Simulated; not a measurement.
# F6FeSn, r2SCANh: a self-consistent calculation at fixed positions

Program: an electronic-structure code (development build), plane waves with its own PAW datasets. The cell matches entry 1537432 of the Crystallography Open Database, at 1.004 times its volume per atom.

## Input

Lengths are in Å, energies in eV and positions fractional. Keys for the starting density, mixing and convergence are left out.

```yaml
crystal:
  lattice:
    - [5.276911, 0.0, 0.0]
    - [-2.638455, 4.569945, 0.0]
    - [-2.638455, 1.523315, 4.693817]
  atoms:
    - { symbol: F, position: [0.421, 0.981, 0.249] }
    - { symbol: F, position: [0.019, 0.191, 0.249] }
    - { symbol: F, position: [0.809, 0.579, 0.249] }
    - { symbol: F, position: [0.579, 0.019, 0.751] }
    - { symbol: F, position: [0.981, 0.809, 0.751] }
    - { symbol: F, position: [0.191, 0.421, 0.751] }
    - { symbol: Fe, position: [0.5, 0.5, 0.5] }
    - { symbol: Sn, position: [0.0, 0.0, 0.0] }
kpoints:
  mp_grid: { grid: [3, 3, 2], shift: [0, 0, 0] }
magnetization:
  spin_polarized: false
scf:
  occupations: { method: fermi_dirac }
hamiltonian:
  pseudopotentials: { kind: paw }
  xc: r2scanh
basis:
  ecutwfc: 500
```

## Result

The hybrid ran on the mesh above. Its free energy and density were then corrected to a 4×4×4 mesh, by adding the change that an r2SCAN run showed between the two meshes.

- Free energy: -15379.4662 eV per cell, -1922.4333 eV per atom (its zero depends on the PAW datasets)
- Valence electrons: 72
- k-points at the start of the run: 10
- Spin: not polarised

Electrons near each atom are the smooth valence density's integral over a sphere (radii in Å: F 0.96, Fe 1.40, Sn 1.40). The spheres may overlap, only waves up to 11 Å⁻¹ are summed, and the values aren't ionic charges.

| Atom | Electrons |
|---|---|
| F 1 | 6.72 |
| F 2 | 6.72 |
| F 3 | 6.72 |
| F 4 | 6.72 |
| F 5 | 6.72 |
| F 6 | 6.72 |
| Fe 7 | 14.44 |
| Sn 8 | 12.58 |

Long-wave Fourier components of the smooth valence density, as its integral over the cell times exp(-iG·r), in electrons:

| h k l | d, Å | Re | Im |
|---|---|---|---|
| 0 0 1 | 4.694 | -2.63 | 0.00 |
| 0 1 0 | 4.347 | 3.07 | 0.00 |
| 1 -1 -1 | 4.347 | 3.07 | 0.00 |
| 1 0 0 | 4.347 | 3.07 | 0.00 |
| 0 1 1 | 3.833 | 17.7 | 0.00 |
| 1 0 -1 | 3.833 | 17.7 | 0.00 |
| 1 -1 0 | 3.833 | 17.7 | 0.00 |
| 0 1 -1 | 2.789 | 21.9 | 0.00 |
| 1 0 1 | 2.789 | 21.9 | 0.00 |
| 1 -1 -2 | 2.789 | 21.9 | 0.00 |
| 1 1 0 | 2.639 | 4.15 | 0.00 |
| 1 -2 -1 | 2.639 | 4.15 | 0.00 |
| 2 -1 -1 | 2.639 | 4.15 | 0.00 |
| 0 1 2 | 2.398 | -7.86 | 0.00 |

This state isn't known to be the ground state.
